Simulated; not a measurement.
# Li2Fe2As2O8, r2SCAN: a self-consistent calculation at fixed positions

Program: an electronic-structure code (development build), plane waves with its own PAW datasets. The cell is a known structure type with other elements put in, at an estimated volume. It was generated, and needn't be a real material.

## Input

Lengths are in Å, energies in eV and positions fractional. Keys for the starting density, mixing and convergence are left out.

```yaml
crystal:
  lattice:
    - [2.959662, 4.488683, 0.0]
    - [2.959662, -4.488683, 0.0]
    - [0.0, 0.0, -6.534362]
  atoms:
    - { symbol: Li, position: [0.6637, 0.3363, 0.75] }
    - { symbol: Li, position: [0.3363, 0.6637, 0.25] }
    - { symbol: Fe, position: [0.0, 0.0, 0.0] }
    - { symbol: Fe, position: [0.0, 0.0, 0.5] }
    - { symbol: As, position: [0.35663, 0.64337, 0.75] }
    - { symbol: As, position: [0.64337, 0.35663, 0.25] }
    - { symbol: O, position: [0.72025, 0.76075, 0.75] }
    - { symbol: O, position: [0.27975, 0.23925, 0.25] }
    - { symbol: O, position: [0.76075, 0.72025, 0.25] }
    - { symbol: O, position: [0.23925, 0.27975, 0.75] }
    - { symbol: O, position: [0.246, 0.754, 0.96772] }
    - { symbol: O, position: [0.754, 0.246, 0.46772] }
    - { symbol: O, position: [0.754, 0.246, 0.03228] }
    - { symbol: O, position: [0.246, 0.754, 0.53228] }
kpoints:
  mp_grid: { grid: [4, 4, 3], shift: [0.5, 0.5, 0.5] }
magnetization:
  spin_polarized: false
scf:
  occupations: { method: fermi_dirac }
  lower_state_search: "off"
hamiltonian:
  pseudopotentials: { kind: paw }
  xc: r2scan
basis:
  ecutwfc: 500
```

## Result

- Free energy: -23656.2885 eV per cell, -1689.7349 eV per atom (its zero depends on the PAW datasets)
- Energy extrapolated to zero smearing: -23656.2857 eV per cell
- Valence electrons: 116
- k-points at the start of the run: 12
- Spin: not polarised

Electrons near each atom are the smooth valence density's integral over a sphere (radii in Å: Li 1.40, Fe 1.40, As 1.40, O 0.95). The spheres may overlap, only waves up to 11 Å⁻¹ are summed, and the values aren't ionic charges.

| Atom | Electrons |
|---|---|
| Li 1 | 3.04 |
| Li 2 | 3.04 |
| Fe 3 | 15.05 |
| Fe 4 | 15.05 |
| As 5 | 15.80 |
| As 6 | 15.80 |
| O 7 | 5.68 |
| O 8 | 5.68 |
| O 9 | 5.68 |
| O 10 | 5.68 |
| O 11 | 5.72 |
| O 12 | 5.72 |
| O 13 | 5.72 |
| O 14 | 5.72 |

Long-wave Fourier components of the smooth valence density, as its integral over the cell times exp(-iG·r), in electrons:

| h k l | d, Å | Re | Im |
|---|---|---|---|
| 0 1 0 | 4.942 | 9.07 | 0.00 |
| 1 0 0 | 4.942 | 9.07 | 0.00 |
| 1 -1 0 | 4.489 | 18.3 | 0.00 |
| 0 1 1 | 3.942 | -18.4 | 0.00 |
| 0 1 -1 | 3.942 | 18.4 | 0.00 |
| 1 0 1 | 3.942 | 18.4 | 0.00 |
| 1 0 -1 | 3.942 | -18.4 | 0.00 |
| 1 -1 1 | 3.700 | -22.4 | 0.00 |
| 1 -1 -1 | 3.700 | 22.4 | 0.00 |
| 0 0 2 | 3.267 | -1.93 | 0.00 |
| 1 1 0 | 2.960 | 45.5 | 0.00 |
| 0 1 2 | 2.725 | 36.1 | 0.00 |
| 0 1 -2 | 2.725 | 36.1 | 0.00 |
| 1 0 2 | 2.725 | 36.1 | 0.00 |

This state isn't known to be the ground state.
